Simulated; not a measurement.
# ReO6YSr2, PBE: a self-consistent calculation at fixed positions

Program: an electronic-structure code (development build), plane waves with its own PAW datasets. The cell is strained, with displaced atoms. It was generated, and needn't be a real material.

## Input

Lengths are in Å, energies in eV and positions fractional. Keys for the starting density, mixing and convergence are left out.

```yaml
crystal:
  lattice:
    - [-0.204027, 4.311102, 4.06577]
    - [4.120128, -0.089895, 3.951638]
    - [4.164164, 4.241006, -0.13393]
  atoms:
    - { symbol: Re, position: [0.996402, 0.003104, 0.002649] }
    - { symbol: O, position: [0.752947, 0.275005, 0.2431] }
    - { symbol: O, position: [0.25162, 0.750739, 0.250981] }
    - { symbol: O, position: [0.270908, 0.75053, 0.73708] }
    - { symbol: O, position: [0.765179, 0.230288, 0.760072] }
    - { symbol: O, position: [0.257027, 0.234719, 0.752965] }
    - { symbol: O, position: [0.742313, 0.740945, 0.255856] }
    - { symbol: "Y", position: [0.501488, 0.508456, 0.498882] }
    - { symbol: Sr, position: [0.247056, 0.250275, 0.246249] }
    - { symbol: Sr, position: [0.743141, 0.755126, 0.752962] }
kpoints:
  mp_grid: { grid: [4, 4, 4], shift: [0.5, 0.5, 0.0] }
magnetization:
  spin_polarized: false
scf:
  occupations: { method: fermi_dirac, width: 0.0124 }
  lower_state_search: "off"
hamiltonian:
  pseudopotentials: { kind: paw }
  xc: pbe
basis:
  ecutwfc: 420
```

## Result

- Free energy: -25218.0780 eV per cell, -2521.8078 eV per atom (its zero depends on the PAW datasets)
- Energy extrapolated to zero smearing: -25218.0755 eV per cell
- Valence electrons: 82
- k-points at the start of the run: 32
- Spin: not polarised

Electrons near each atom are the smooth valence density's integral over a sphere (radii in Å: Re 1.40, O 0.95, Y 1.40, Sr 1.40). The spheres may overlap, only waves up to 11 Å⁻¹ are summed, and the values aren't ionic charges.

| Atom | Electrons |
|---|---|
| Re 1 | 13.51 |
| O 2 | 5.64 |
| O 3 | 5.63 |
| O 4 | 5.65 |
| O 5 | 5.64 |
| O 6 | 5.68 |
| O 7 | 5.72 |
| Y 8 | 9.81 |
| Sr 9 | 7.94 |
| Sr 10 | 7.94 |

Long-wave Fourier components of the smooth valence density, as its integral over the cell times exp(-iG·r), in electrons:

| h k l | d, Å | Re | Im |
|---|---|---|---|
| 1 0 0 | 5.010 | 2.66 | 0.32 |
| 0 0 1 | 4.907 | 3.78 | -0.29 |
| 0 1 0 | 4.825 | 3.75 | 0.36 |
| 1 1 1 | 4.695 | 2.54 | 0.28 |
| 1 0 1 | 4.319 | 15.9 | 0.13 |
| 0 1 1 | 4.236 | 15.7 | 0.43 |
| 1 1 0 | 4.070 | 15.5 | -2.96 |
| 1 -1 0 | 3.083 | 14.2 | 1.37 |
| 1 0 -1 | 3.027 | 13.8 | 1.32 |
| 0 1 -1 | 2.971 | 13.4 | -3.58 |
| 1 1 2 | 2.969 | 13.3 | 0.71 |
| 2 1 1 | 2.953 | 13.2 | -1.08 |
| 1 2 1 | 2.851 | 12.7 | -0.14 |
| 2 0 1 | 2.623 | -0.01 | 0.48 |

This state isn't known to be the ground state.
